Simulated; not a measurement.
# O2AgMn, PBE0: a self-consistent calculation at fixed positions

Program: an electronic-structure code (development build), plane waves with its own PAW datasets. The cell is a known structure type with other elements put in, at an estimated volume. It was generated, and needn't be a real material.

## Input

Lengths are in Å, energies in eV and positions fractional. Keys for the starting density, mixing and convergence are left out.

```yaml
crystal:
  lattice:
    - [1.50430214, 2.60552594, 0.0]
    - [-1.50430214, 2.60552594, 0.0]
    - [0.0, -1.73701357, 6.21260289]
  atoms:
    - { symbol: O, position: [0.125, 0.125, 0.375] }
    - { symbol: O, position: [0.875, 0.875, 0.625] }
    - { symbol: Ag, position: [0.0, 0.0, 0.0] }
    - { symbol: Mn, position: [0.5, 0.5, 0.5], spin: 4.5 }
kpoints:
  mp_grid: { grid: [4, 4, 2], shift: [0, 0, 0] }
magnetization:
  spin_polarized: true
scf:
  occupations: { method: methfessel_paxton, width: 0.0185 }
hamiltonian:
  pseudopotentials: { kind: paw }
  xc: pbe0
basis:
  ecutwfc: 420
```

## Result

The hybrid ran on the mesh above. Its free energy and density were then corrected to a 7×7×3 mesh, by adding the change that a PBE run showed between the two meshes.

- Free energy: -12624.4887 eV per cell, -3156.1222 eV per atom (its zero depends on the PAW datasets)
- Valence electrons: 46
- k-points at the start of the run: 14
- Spin: collinear
- Total spin moment of the cell: about 3.5 μB

Electrons near each atom are the smooth valence density's integral over a sphere (radii in Å: O 0.95, Ag 1.40, Mn 1.40). The spheres may overlap, only waves up to 11 Å⁻¹ are summed, and the values aren't ionic charges. The spin moments are the program's own, from other spheres that don't overlap.

| Atom | Electrons | Spin moment, μB |
|---|---|---|
| O 1 | 5.81 | -0.01 |
| O 2 | 5.81 | -0.01 |
| Ag 3 | 17.94 | 0.01 |
| Mn 4 | 15.82 | 3.15 |

Long-wave Fourier components of the smooth valence density, as its integral over the cell times exp(-iG·r), in electrons:

| h k l | d, Å | Re | Im |
|---|---|---|---|
| 0 0 1 | 6.213 | -4.35 | 0.00 |
| 0 0 2 | 3.106 | 23.4 | 0.00 |
| 0 1 0 | 2.580 | 7.63 | 0.00 |
| 1 0 0 | 2.580 | 7.63 | 0.00 |
| 1 1 -1 | 2.580 | 7.62 | 0.00 |
| 1 1 0 | 2.509 | 20.0 | 0.00 |
| 0 1 -1 | 2.509 | 20.0 | 0.00 |
| 1 0 -1 | 2.509 | 20.0 | 0.00 |
| 1 1 -2 | 2.274 | 11.2 | 0.00 |
| 0 1 1 | 2.274 | 11.2 | 0.00 |
| 1 0 1 | 2.274 | 11.2 | 0.00 |
| 1 1 1 | 2.135 | -3.52 | 0.00 |
| 0 1 -2 | 2.135 | -3.44 | 0.00 |
| 1 0 -2 | 2.135 | -3.44 | 0.00 |

This state isn't known to be the ground state.
